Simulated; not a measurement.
# Ir3B, r2SCAN: a self-consistent calculation at fixed positions

Program: an electronic-structure code (development build), plane waves with its own PAW datasets. The cell is a known structure type with other elements put in, then strained and with its atoms displaced. It was generated, and needn't be a real material.

## Input

Lengths are in Å, energies in eV and positions fractional. Keys for the starting density, mixing and convergence are left out.

```yaml
crystal:
  lattice:
    - [3.537344, -0.01567, 0.010508]
    - [-0.01567, 3.545676, -0.016416]
    - [0.010508, -0.016416, 3.52886]
  atoms:
    - { symbol: Ir, position: [0.94692, 0.495843, 0.489305] }
    - { symbol: Ir, position: [0.525231, 0.978659, 0.525203] }
    - { symbol: Ir, position: [0.518145, 0.470872, 0.992372] }
    - { symbol: B, position: [0.043293, 0.994133, 0.973734] }
kpoints:
  mp_grid: { grid: [5, 5, 5], shift: [0.5, 0.5, 0.5] }
magnetization:
  spin_polarized: false
scf:
  occupations: { method: fermi_dirac }
  lower_state_search: "off"
hamiltonian:
  pseudopotentials: { kind: paw }
  xc: r2scan
basis:
  ecutwfc: 500
```

## Result

- Free energy: -35997.0339 eV per cell, -8999.2585 eV per atom (its zero depends on the PAW datasets)
- Energy extrapolated to zero smearing: -35996.9831 eV per cell
- Valence electrons: 54
- k-points at the start of the run: 63
- Spin: not polarised

Electrons near each atom are the smooth valence density's integral over a sphere (radii in Å: Ir 1.40, B 1.15). The spheres may overlap, only waves up to 11 Å⁻¹ are summed, and the values aren't ionic charges.

| Atom | Electrons |
|---|---|
| Ir 1 | 17.13 |
| Ir 2 | 17.09 |
| Ir 3 | 17.06 |
| B 4 | 2.72 |

Long-wave Fourier components of the smooth valence density, as its integral over the cell times exp(-iG·r), in electrons:

| h k l | d, Å | Re | Im |
|---|---|---|---|
| 0 1 0 | 3.546 | -9.76 | -0.80 |
| 1 0 0 | 3.537 | -10.3 | 6.43 |
| 0 0 1 | 3.529 | -9.68 | 1.87 |
| 1 -1 0 | 2.515 | -6.95 | -2.84 |
| 0 1 -1 | 2.513 | -6.89 | -3.95 |
| 1 0 1 | 2.506 | -7.00 | -5.34 |
| 1 1 0 | 2.493 | -6.73 | -2.34 |
| 1 0 -1 | 2.491 | -6.89 | -1.24 |
| 0 1 1 | 2.490 | -7.05 | -0.72 |
| 1 -1 1 | 2.059 | 17.3 | -1.98 |
| 1 1 -1 | 2.038 | 17.7 | 2.42 |
| 1 -1 -1 | 2.038 | 17.5 | -1.59 |
| 1 1 1 | 2.034 | 17.4 | 2.00 |
| 0 2 0 | 1.773 | 13.1 | 3.01 |

This state isn't known to be the ground state.
